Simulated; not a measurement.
# Sr2Ag4, PBE: a self-consistent calculation at fixed positions

Program: an electronic-structure code (development build), plane waves with its own PAW datasets. The cell matches entry 1509720 of the Crystallography Open Database, at 0.996 times its volume per atom.

## Input

Lengths are in Å, energies in eV and positions fractional. Keys for the starting density, mixing and convergence are left out.

```yaml
crystal:
  lattice:
    - [-2.405034, 3.849452, 4.125554]
    - [4.810068, 0.0, 0.0]
    - [2.405034, 3.849452, -4.125554]
  atoms:
    - { symbol: Sr, position: [0.3, 0.05, 0.2] }
    - { symbol: Sr, position: [0.7, 0.95, 0.8] }
    - { symbol: Ag, position: [0.89, 0.34, 0.21] }
    - { symbol: Ag, position: [0.29, 0.34, 0.61] }
    - { symbol: Ag, position: [0.11, 0.66, 0.79] }
    - { symbol: Ag, position: [0.71, 0.66, 0.39] }
kpoints:
  mp_grid: { grid: [3, 4, 3], shift: [0.0, 0.5, 0.0] }
magnetization:
  spin_polarized: false
scf:
  occupations: { method: fermi_dirac }
  lower_state_search: "off"
hamiltonian:
  pseudopotentials: { kind: paw }
  xc: pbe
basis:
  ecutwfc: 420
```

## Result

- Free energy: -37452.4190 eV per cell, -6242.0698 eV per atom (its zero depends on the PAW datasets)
- Energy extrapolated to zero smearing: -37452.3710 eV per cell
- Valence electrons: 96
- k-points at the start of the run: 12
- Spin: not polarised

Electrons near each atom are the smooth valence density's integral over a sphere (radii in Å: Sr 1.40, Ag 1.40). The spheres may overlap, only waves up to 11 Å⁻¹ are summed, and the values aren't ionic charges.

| Atom | Electrons |
|---|---|
| Sr 1 | 8.02 |
| Sr 2 | 8.02 |
| Ag 3 | 18.07 |
| Ag 4 | 18.07 |
| Ag 5 | 18.07 |
| Ag 6 | 18.07 |

Long-wave Fourier components of the smooth valence density, as its integral over the cell times exp(-iG·r), in electrons:

| h k l | d, Å | Re | Im |
|---|---|---|---|
| 0 0 1 | 5.629 | -12.8 | 0.00 |
| 1 0 0 | 5.629 | 12.8 | 0.00 |
| 0 1 0 | 4.155 | -20.7 | 0.00 |
| 1 -1 -1 | 4.155 | -20.6 | 0.00 |
| 1 0 -1 | 4.126 | -15.7 | 0.00 |
| 1 0 1 | 3.849 | 35.7 | 0.00 |
| 0 1 -1 | 2.901 | 18.9 | 0.00 |
| 1 1 0 | 2.901 | -18.9 | 0.00 |
| 1 -1 -2 | 2.901 | 18.9 | 0.00 |
| 2 -1 -1 | 2.901 | -18.9 | 0.00 |
| 0 1 2 | 2.824 | -29.1 | 0.00 |
| 1 1 1 | 2.824 | -29.1 | 0.00 |
| 1 -1 1 | 2.824 | -29.1 | 0.00 |
| 2 -1 0 | 2.824 | -29.1 | 0.00 |

This state isn't known to be the ground state.
